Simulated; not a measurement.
# Ce2Si2O8, PBE: a self-consistent calculation at fixed positions

Program: an electronic-structure code (development build), plane waves with its own PAW datasets. The cell matches entry 9012497 of the Crystallography Open Database, at 0.971 times its volume per atom.

## Input

Lengths are in Å, energies in eV and positions fractional. Keys for the starting density, mixing and convergence are left out.

```yaml
crystal:
  lattice:
    - [-3.443638, 3.443638, 3.066869]
    - [3.443638, -3.443638, 3.066869]
    - [3.443638, 3.443638, -3.066869]
  atoms:
    - { symbol: Ce, position: [0.875, 0.125, 0.75] }
    - { symbol: Ce, position: [0.125, 0.875, 0.25] }
    - { symbol: Si, position: [0.375, 0.625, 0.75] }
    - { symbol: Si, position: [0.625, 0.375, 0.25] }
    - { symbol: O, position: [0.2691, 0.1989, 0.0702] }
    - { symbol: O, position: [0.1989, 0.6287, 0.9298] }
    - { symbol: O, position: [0.6287, 0.1989, 0.4298] }
    - { symbol: O, position: [0.1989, 0.2691, 0.5702] }
    - { symbol: O, position: [0.7309, 0.8011, 0.9298] }
    - { symbol: O, position: [0.8011, 0.7309, 0.4298] }
    - { symbol: O, position: [0.3713, 0.8011, 0.5702] }
    - { symbol: O, position: [0.8011, 0.3713, 0.0702] }
kpoints:
  mp_grid: { grid: [4, 4, 4], shift: [0.0, 0.0, 0.0] }
magnetization:
  spin_polarized: false
scf:
  occupations: { method: fermi_dirac }
  lower_state_search: "off"
hamiltonian:
  pseudopotentials: { kind: paw }
  xc: pbe
basis:
  ecutwfc: 420
```

## Result

- Free energy: -18978.9531 eV per cell, -1581.5794 eV per atom (its zero depends on the PAW datasets)
- Energy extrapolated to zero smearing: -18978.9530 eV per cell
- Valence electrons: 80
- k-points at the start of the run: 13
- Spin: not polarised

Electrons near each atom are the smooth valence density's integral over a sphere (radii in Å: Ce 1.40, Si 1.40, O 0.95). The spheres may overlap, only waves up to 11 Å⁻¹ are summed, and the values aren't ionic charges.

| Atom | Electrons |
|---|---|
| Ce 1 | 9.52 |
| Ce 2 | 9.52 |
| Si 3 | 7.02 |
| Si 4 | 7.02 |
| O 5 | 5.85 |
| O 6 | 5.85 |
| O 7 | 5.85 |
| O 8 | 5.85 |
| O 9 | 5.85 |
| O 10 | 5.85 |
| O 11 | 5.85 |
| O 12 | 5.85 |

Long-wave Fourier components of the smooth valence density, as its integral over the cell times exp(-iG·r), in electrons:

| h k l | d, Å | Re | Im |
|---|---|---|---|
| 0 1 0 | 4.580 | 5.81 | 0.00 |
| 0 1 -1 | 4.580 | -5.81 | 0.00 |
| 1 0 0 | 4.580 | 5.81 | 0.00 |
| 1 0 -1 | 4.580 | 5.81 | 0.00 |
| 1 -1 1 | 3.444 | -20.8 | 0.00 |
| 1 -1 -1 | 3.444 | 20.8 | 0.00 |
| 0 1 1 | 2.752 | -5.88 | 0.00 |
| 0 1 -2 | 2.752 | 5.88 | 0.00 |
| 1 0 1 | 2.752 | 5.88 | 0.00 |
| 1 0 -2 | 2.752 | 5.88 | 0.00 |
| 1 -2 0 | 2.752 | 5.88 | 0.00 |
| 1 -2 1 | 2.752 | 5.88 | 0.00 |
| 2 -1 0 | 2.752 | 5.88 | 0.00 |
| 2 -1 -1 | 2.752 | -5.88 | 0.00 |

This state isn't known to be the ground state.
